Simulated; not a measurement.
# Rh5Y, LDA: a self-consistent calculation at fixed positions

Program: an electronic-structure code (development build), plane waves with its own PAW datasets. The cell is a known structure type with other elements put in, at an estimated volume. It was generated, and needn't be a real material.

## Input

Lengths are in Å, energies in eV and positions fractional. Keys for the starting density, mixing and convergence are left out.

```yaml
crystal:
  lattice:
    - [2.54494433, 4.40796827, 0.0]
    - [-2.54494433, 4.40796827, 0.0]
    - [0.0, 0.0, 4.24331495]
  atoms:
    - { symbol: Rh, position: [0.5, 0.5, 0.5] }
    - { symbol: Rh, position: [0.5, 0.0, 0.5] }
    - { symbol: Rh, position: [0.0, 0.5, 0.5] }
    - { symbol: "Y", position: [0.0, 0.0, 0.0] }
    - { symbol: Rh, position: [0.3333, 0.3334, 0.0] }
    - { symbol: Rh, position: [0.6666, 0.6667, 0.0] }
kpoints:
  mp_grid: { grid: [4, 4, 4], shift: [0.0, 0.0, 0.0] }
magnetization:
  spin_polarized: false
scf:
  occupations: { method: methfessel_paxton, width: 0.0583 }
  lower_state_search: "off"
hamiltonian:
  pseudopotentials: { kind: paw }
  xc: lda
basis:
  ecutwfc: 420
```

## Result

- Free energy: -35140.3282 eV per cell, -5856.7214 eV per atom (its zero depends on the PAW datasets)
- Energy extrapolated to zero smearing: -35140.3286 eV per cell
- Valence electrons: 96
- k-points at the start of the run: 21
- Spin: not polarised

Electrons near each atom are the smooth valence density's integral over a sphere (radii in Å: Rh 1.40, Y 1.40). The spheres may overlap, only waves up to 11 Å⁻¹ are summed, and the values aren't ionic charges.

| Atom | Electrons |
|---|---|
| Rh 1 | 16.60 |
| Rh 2 | 16.60 |
| Rh 3 | 16.60 |
| Y 4 | 8.91 |
| Rh 5 | 16.55 |
| Rh 6 | 16.55 |

Long-wave Fourier components of the smooth valence density, as its integral over the cell times exp(-iG·r), in electrons:

| h k l | d, Å | Re | Im |
|---|---|---|---|
| 0 1 0 | 4.408 | -19.6 | 0.00 |
| 1 0 0 | 4.408 | -19.6 | 0.00 |
| 1 1 0 | 4.408 | -19.6 | 0.00 |
| 0 0 1 | 4.243 | -5.94 | 0.00 |
| 0 1 1 | 3.057 | 5.28 | 0.00 |
| 0 1 -1 | 3.057 | 5.28 | 0.00 |
| 1 0 1 | 3.057 | 5.28 | 0.00 |
| 1 0 -1 | 3.057 | 5.28 | 0.00 |
| 1 1 1 | 3.057 | 5.29 | 0.00 |
| 1 1 -1 | 3.057 | 5.29 | 0.00 |
| 1 -1 0 | 2.545 | 13.1 | 0.01 |
| 1 2 0 | 2.545 | 13.1 | -0.01 |
| 2 1 0 | 2.545 | 13.1 | 0.01 |
| 0 2 0 | 2.204 | 18.6 | 0.00 |

This state isn't known to be the ground state.
